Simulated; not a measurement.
# Br4Cd2, PBEsol: a self-consistent calculation at fixed positions

Program: an electronic-structure code (development build), plane waves with its own PAW datasets. The cell is a slab in vacuum. It was generated, and needn't be a real material.

## Input

Lengths are in Å, energies in eV and positions fractional. Keys for the starting density, mixing and convergence are left out.

```yaml
crystal:
  lattice:
    - [3.978909, 0.0, 0.0]
    - [2.035259, 3.445331, 0.0]
    - [0.0, 0.0, 22.780063]
  atoms:
    - { symbol: Br, position: [0.335678, 0.311722, 0.205111] }
    - { symbol: Br, position: [0.709277, 0.636605, 0.474085] }
    - { symbol: Cd, position: [0.368094, 0.316088, 0.406503] }
    - { symbol: Cd, position: [0.680385, 0.66671, 0.135364] }
    - { symbol: Br, position: [0.019016, 0.974909, 0.33466] }
    - { symbol: Br, position: [0.018639, 0.012081, 0.066215] }
kpoints:
  mp_grid: { grid: [5, 5, 1], shift: [0.0, 0.5, 0.0] }
magnetization:
  spin_polarized: false
scf:
  occupations: { method: fermi_dirac }
  lower_state_search: "off"
hamiltonian:
  pseudopotentials: { kind: paw }
  xc: pbesol
basis:
  ecutwfc: 420
```

## Result

- Free energy: -27319.0905 eV per cell, -4553.1818 eV per atom (its zero depends on the PAW datasets)
- Energy extrapolated to zero smearing: -27319.0905 eV per cell
- Valence electrons: 68
- k-points at the start of the run: 13
- Spin: not polarised

Electrons near each atom are the smooth valence density's integral over a sphere (radii in Å: Br 1.40, Cd 1.40). The spheres may overlap, only waves up to 11 Å⁻¹ are summed, and the values aren't ionic charges.

| Atom | Electrons |
|---|---|
| Br 1 | 6.05 |
| Br 2 | 6.06 |
| Cd 3 | 18.59 |
| Cd 4 | 18.60 |
| Br 5 | 6.04 |
| Br 6 | 6.05 |

Long-wave Fourier components of the smooth valence density, as its integral over the cell times exp(-iG·r), in electrons:

| h k l | d, Å | Re | Im |
|---|---|---|---|
| 0 0 1 | 22.780 | -5.49 | -42.3 |
| 0 0 2 | 11.390 | 6.83 | -1.85 |
| 0 0 3 | 7.593 | -13.7 | -33.2 |
| 0 0 4 | 5.695 | -26.0 | 15.1 |
| 0 0 5 | 4.556 | 5.72 | 7.26 |
| 0 0 6 | 3.797 | -4.84 | 5.17 |
| 1 1 0 | 3.466 | -11.3 | 0.76 |
| 0 1 0 | 3.445 | -9.75 | -1.03 |
| 1 1 1 | 3.426 | 2.61 | -8.53 |
| 1 1 -1 | 3.426 | 1.62 | -23.3 |
| 1 0 0 | 3.426 | -11.6 | 2.00 |
| 0 1 1 | 3.407 | 3.18 | 21.1 |
| 0 1 -1 | 3.407 | 3.66 | 9.31 |
| 1 0 1 | 3.388 | 6.94 | 20.6 |

This state isn't known to be the ground state.
